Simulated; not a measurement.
# ZrSe2, LC-ωPBE: a self-consistent calculation at fixed positions

Program: an electronic-structure code (development build), plane waves with its own PAW datasets. The cell matches entry 1539555 of the Crystallography Open Database, at 0.976 times its volume per atom.

## Input

Lengths are in Å, energies in eV and positions fractional. Keys for the starting density, mixing and convergence are left out.

```yaml
crystal:
  lattice:
    - [3.76763048, 0.0, 0.0]
    - [-1.88381524, 3.26285926, 0.0]
    - [0.0, 0.0, 6.1424876]
  atoms:
    - { symbol: Zr, position: [0.0, 0.0, 0.0] }
    - { symbol: Se, position: [0.3333, 0.6667, 0.25] }
    - { symbol: Se, position: [0.6667, 0.3333, 0.75] }
kpoints:
  mp_grid: { grid: [2, 2, 1], shift: [0, 0, 0] }
magnetization:
  spin_polarized: false
scf:
  occupations: { method: cold, width: 0.0158 }
hamiltonian:
  pseudopotentials: { kind: paw }
  xc: lc_wpbe
basis:
  ecutwfc: 420
```

## Result

The hybrid ran on the mesh above. Its free energy and density were then corrected to a 6×6×3 mesh, by adding the change that a PBE run showed between the two meshes.

- Free energy: -15127.4393 eV per cell, -5042.4798 eV per atom (its zero depends on the PAW datasets)
- Valence electrons: 44
- k-points at the start of the run: 3
- Spin: not polarised

Electrons near each atom are the smooth valence density's integral over a sphere (radii in Å: Zr 1.40, Se 1.40). The spheres may overlap, only waves up to 11 Å⁻¹ are summed, and the values aren't ionic charges.

| Atom | Electrons |
|---|---|
| Zr 1 | 9.86 |
| Se 2 | 15.22 |
| Se 3 | 15.22 |

Long-wave Fourier components of the smooth valence density, as its integral over the cell times exp(-iG·r), in electrons:

| h k l | d, Å | Re | Im |
|---|---|---|---|
| 0 0 1 | 6.143 | 9.66 | 0.00 |
| 1 -1 0 | 3.263 | -5.22 | 0.00 |
| 0 1 0 | 3.263 | -5.21 | 0.00 |
| 1 0 0 | 3.263 | -5.21 | 0.00 |
| 0 0 2 | 3.071 | -16.2 | 0.00 |
| 1 -1 1 | 2.882 | 23.8 | 0.00 |
| 1 -1 -1 | 2.882 | -13.0 | 0.00 |
| 0 1 1 | 2.881 | 23.8 | 0.00 |
| 0 1 -1 | 2.881 | -13.0 | 0.00 |
| 1 0 1 | 2.881 | -13.0 | 0.00 |
| 1 0 -1 | 2.881 | 23.8 | 0.00 |
| 1 -1 2 | 2.236 | 12.7 | 0.00 |
| 1 -1 -2 | 2.236 | 12.4 | 0.00 |
| 0 1 2 | 2.236 | 12.7 | 0.00 |

This state isn't known to be the ground state.
